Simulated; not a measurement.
# Ti2F6, r2SCAN +U: a self-consistent calculation at fixed positions

Program: an electronic-structure code (development build), plane waves with its own PAW datasets. The cell is a known structure type with other elements put in, at an estimated volume. It was generated, and needn't be a real material.

## Input

Lengths are in Å, energies in eV and positions fractional. Keys for the starting density, mixing and convergence are left out.

```yaml
crystal:
  lattice:
    - [0.0, 3.96767448, 3.96767448]
    - [3.96767448, 0.0, 3.96767448]
    - [3.96767448, 3.96767448, 0.0]
  symmetry: { detect: false, time_reversal: true }
  atoms:
    - { symbol: Ti, position: [0.0, 0.0, 0.0], spin: 1.0 }
    - { symbol: Ti, position: [0.5, 0.5, 0.5], spin: 1.0 }
    - { symbol: F, position: [0.75, 0.25, 0.25] }
    - { symbol: F, position: [0.25, 0.75, 0.75] }
    - { symbol: F, position: [0.25, 0.75, 0.25] }
    - { symbol: F, position: [0.75, 0.25, 0.75] }
    - { symbol: F, position: [0.25, 0.25, 0.75] }
    - { symbol: F, position: [0.75, 0.75, 0.25] }
kpoints:
  mp_grid: { grid: [4, 4, 4], shift: [0.0, 0.0, 0.0] }
magnetization:
  spin_polarized: true
scf:
  occupations: { method: fermi_dirac }
hamiltonian:
  pseudopotentials: { kind: paw }
  xc: r2scan
  hubbard:
    projectors: all-electron-ortho-atomic
    sites: [{ species: Ti, l: d, u_eff: 6.98 }]
basis:
  ecutwfc: 500
```

## Result

- Free energy: -9872.6538 eV per cell, -1234.0817 eV per atom (its zero depends on the PAW datasets)
- Energy extrapolated to zero smearing: -9872.6538 eV per cell
- Valence electrons: 66
- k-points at the start of the run: 36
- Spin: collinear
- Total spin moment of the cell: about 2.0 μB

Electrons near each atom are the smooth valence density's integral over a sphere (radii in Å: Ti 1.40, F 0.96). The spheres may overlap, only waves up to 11 Å⁻¹ are summed, and the values aren't ionic charges. The spin moments are the program's own, from other spheres that don't overlap.

| Atom | Electrons | Spin moment, μB |
|---|---|---|
| Ti 1 | 11.23 | 0.74 |
| Ti 2 | 11.23 | 0.74 |
| F 3 | 6.82 | 0.00 |
| F 4 | 6.82 | 0.00 |
| F 5 | 6.82 | 0.01 |
| F 6 | 6.82 | 0.01 |
| F 7 | 6.81 | 0.00 |
| F 8 | 6.81 | 0.00 |

Long-wave Fourier components of the smooth valence density, as its integral over the cell times exp(-iG·r), in electrons:

| h k l | d, Å | Re | Im |
|---|---|---|---|
| 0 0 1 | 4.582 | 0.03 | 0.00 |
| 0 1 0 | 4.582 | -0.02 | 0.00 |
| 1 0 0 | 4.582 | -0.03 | 0.00 |
| 0 1 1 | 3.968 | 29.0 | 0.00 |
| 1 0 1 | 3.968 | 29.0 | 0.00 |
| 1 1 0 | 3.968 | 29.1 | 0.00 |
| 0 1 -1 | 2.806 | 2.71 | 0.00 |
| 1 0 -1 | 2.806 | 2.73 | 0.00 |
| 1 1 2 | 2.806 | 2.83 | 0.00 |
| 1 2 1 | 2.806 | 2.76 | 0.00 |
| 1 -1 0 | 2.806 | 2.58 | 0.00 |
| 2 1 1 | 2.806 | 2.77 | 0.00 |
| 0 1 2 | 2.393 | 0.16 | 0.00 |
| 1 0 2 | 2.393 | 0.17 | 0.00 |

This state isn't known to be the ground state.
